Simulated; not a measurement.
# SnTe, PBE: a self-consistent calculation at fixed positions

Program: an electronic-structure code (development build), plane waves with its own PAW datasets. The cell is a slab in vacuum. It was generated, and needn't be a real material.

## Input

Lengths are in Å, energies in eV and positions fractional. Keys for the starting density, mixing and convergence are left out.

```yaml
crystal:
  lattice:
    - [4.498541, 0.0, 0.0]
    - [2.254251, -3.896862, 0.0]
    - [0.0, 0.0, 15.270915]
  atoms:
    - { symbol: Sn, position: [0.115983, 0.065282, 0.059765] }
    - { symbol: Te, position: [0.693577, 0.790032, 0.176703] }
kpoints:
  mp_grid: { grid: [5, 5, 1], shift: [0.0, 0.0, 0.0] }
magnetization:
  spin_polarized: false
scf:
  occupations: { method: fermi_dirac }
  lower_state_search: "off"
hamiltonian:
  pseudopotentials: { kind: paw }
  xc: pbe
basis:
  ecutwfc: 420
```

## Result

- Free energy: -13004.1137 eV per cell, -6502.0569 eV per atom (its zero depends on the PAW datasets)
- Energy extrapolated to zero smearing: -13004.1135 eV per cell
- Valence electrons: 30
- k-points at the start of the run: 13
- Spin: not polarised

Electrons near each atom are the smooth valence density's integral over a sphere (radii in Å: Sn 1.40, Te 1.40). The spheres may overlap, only waves up to 11 Å⁻¹ are summed, and the values aren't ionic charges.

| Atom | Electrons |
|---|---|
| Sn 1 | 12.00 |
| Te 2 | 14.00 |

Long-wave Fourier components of the smooth valence density, as its integral over the cell times exp(-iG·r), in electrons:

| h k l | d, Å | Re | Im |
|---|---|---|---|
| 0 0 1 | 15.271 | 19.6 | -19.0 |
| 0 0 2 | 7.636 | 0.36 | -20.2 |
| 0 0 3 | 5.090 | -7.97 | -7.67 |
| 1 1 0 | 3.898 | -7.22 | -10.1 |
| 0 1 0 | 3.897 | 11.8 | 7.10 |
| 1 0 0 | 3.894 | 3.38 | 4.23 |
| 0 0 4 | 3.818 | -2.41 | 1.18 |
| 1 1 1 | 3.777 | -5.42 | -0.18 |
| 1 1 -1 | 3.777 | 3.01 | -17.1 |
| 0 1 1 | 3.776 | 17.7 | -4.45 |
| 0 1 -1 | 3.776 | 1.18 | 6.94 |
| 1 0 1 | 3.773 | 12.0 | -0.36 |
| 1 0 -1 | 3.773 | -2.09 | -2.08 |
| 1 1 2 | 3.472 | 2.63 | 0.38 |

This state isn't known to be the ground state.
